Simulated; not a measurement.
# Sr4Zn4As6, PBE: a self-consistent calculation at fixed positions

Program: an electronic-structure code (development build), plane waves with its own PAW datasets. The cell is strained, with displaced atoms. It was generated, and needn't be a real material.

## Input

Lengths are in Å, energies in eV and positions fractional. Keys for the starting density, mixing and convergence are left out.

```yaml
crystal:
  lattice:
    - [-0.002953, 4.274284, -0.002721]
    - [8.026585, -2.14274, 0.0135]
    - [-1.038959, 2.143989, -9.606235]
  atoms:
    - { symbol: Sr, position: [0.266774, 0.861788, 0.323087] }
    - { symbol: Sr, position: [0.739236, 0.148948, 0.678437] }
    - { symbol: Sr, position: [0.393194, 0.736121, 0.954554] }
    - { symbol: Sr, position: [0.602667, 0.25852, 0.051305] }
    - { symbol: Zn, position: [0.048925, 0.759146, 0.690607] }
    - { symbol: Zn, position: [0.957511, 0.240608, 0.303614] }
    - { symbol: Zn, position: [0.406933, 0.470294, 0.657509] }
    - { symbol: Zn, position: [0.591351, 0.534296, 0.347387] }
    - { symbol: As, position: [0.065217, 0.023832, 0.882224] }
    - { symbol: As, position: [0.931761, 0.968722, 0.116373] }
    - { symbol: As, position: [0.160034, 0.512796, 0.190916] }
    - { symbol: As, position: [0.864301, 0.491676, 0.790478] }
    - { symbol: As, position: [0.384922, 0.248316, 0.458775] }
    - { symbol: As, position: [0.624367, 0.769585, 0.547836] }
kpoints:
  mp_grid: { grid: [5, 3, 2], shift: [0.5, 0.0, 0.0] }
magnetization:
  spin_polarized: false
scf:
  occupations: { method: fermi_dirac, width: 0.0152 }
  lower_state_search: "off"
hamiltonian:
  pseudopotentials: { kind: paw }
  xc: pbe
basis:
  ecutwfc: 420
```

## Result

- Free energy: -56600.3581 eV per cell, -4042.8827 eV per atom (its zero depends on the PAW datasets)
- Energy extrapolated to zero smearing: -56600.3581 eV per cell
- Valence electrons: 178
- k-points at the start of the run: 16
- Spin: not polarised

Electrons near each atom are the smooth valence density's integral over a sphere (radii in Å: Sr 1.40, Zn 1.40, As 1.40). The spheres may overlap, only waves up to 11 Å⁻¹ are summed, and the values aren't ionic charges.

| Atom | Electrons |
|---|---|
| Sr 1 | 8.09 |
| Sr 2 | 8.11 |
| Sr 3 | 8.09 |
| Sr 4 | 8.08 |
| Zn 5 | 11.33 |
| Zn 6 | 11.25 |
| Zn 7 | 11.35 |
| Zn 8 | 11.24 |
| As 9 | 14.23 |
| As 10 | 14.24 |
| As 11 | 14.21 |
| As 12 | 14.29 |
| As 13 | 14.20 |
| As 14 | 14.18 |

Long-wave Fourier components of the smooth valence density, as its integral over the cell times exp(-iG·r), in electrons:

| h k l | d, Å | Re | Im |
|---|---|---|---|
| 0 0 1 | 9.603 | -9.05 | 0.95 |
| 0 1 0 | 7.977 | -9.79 | 0.88 |
| 0 1 -1 | 6.494 | 28.8 | 1.08 |
| 0 1 1 | 5.832 | 2.92 | -0.04 |
| 0 0 2 | 4.802 | -16.6 | -3.94 |
| 0 1 -2 | 4.327 | 12.1 | -1.39 |
| 1 -1 1 | 4.062 | 5.81 | -0.32 |
| 1 0 0 | 4.058 | 10.1 | -0.93 |
| 1 -1 0 | 4.013 | 18.8 | 1.38 |
| 1 0 1 | 4.013 | 19.7 | 0.06 |
| 0 2 0 | 3.989 | 6.08 | 2.26 |
| 0 1 2 | 3.929 | 35.2 | 1.86 |
| 0 2 -1 | 3.834 | 28.0 | -2.65 |
| 0 2 1 | 3.549 | 34.6 | -1.71 |

This state isn't known to be the ground state.
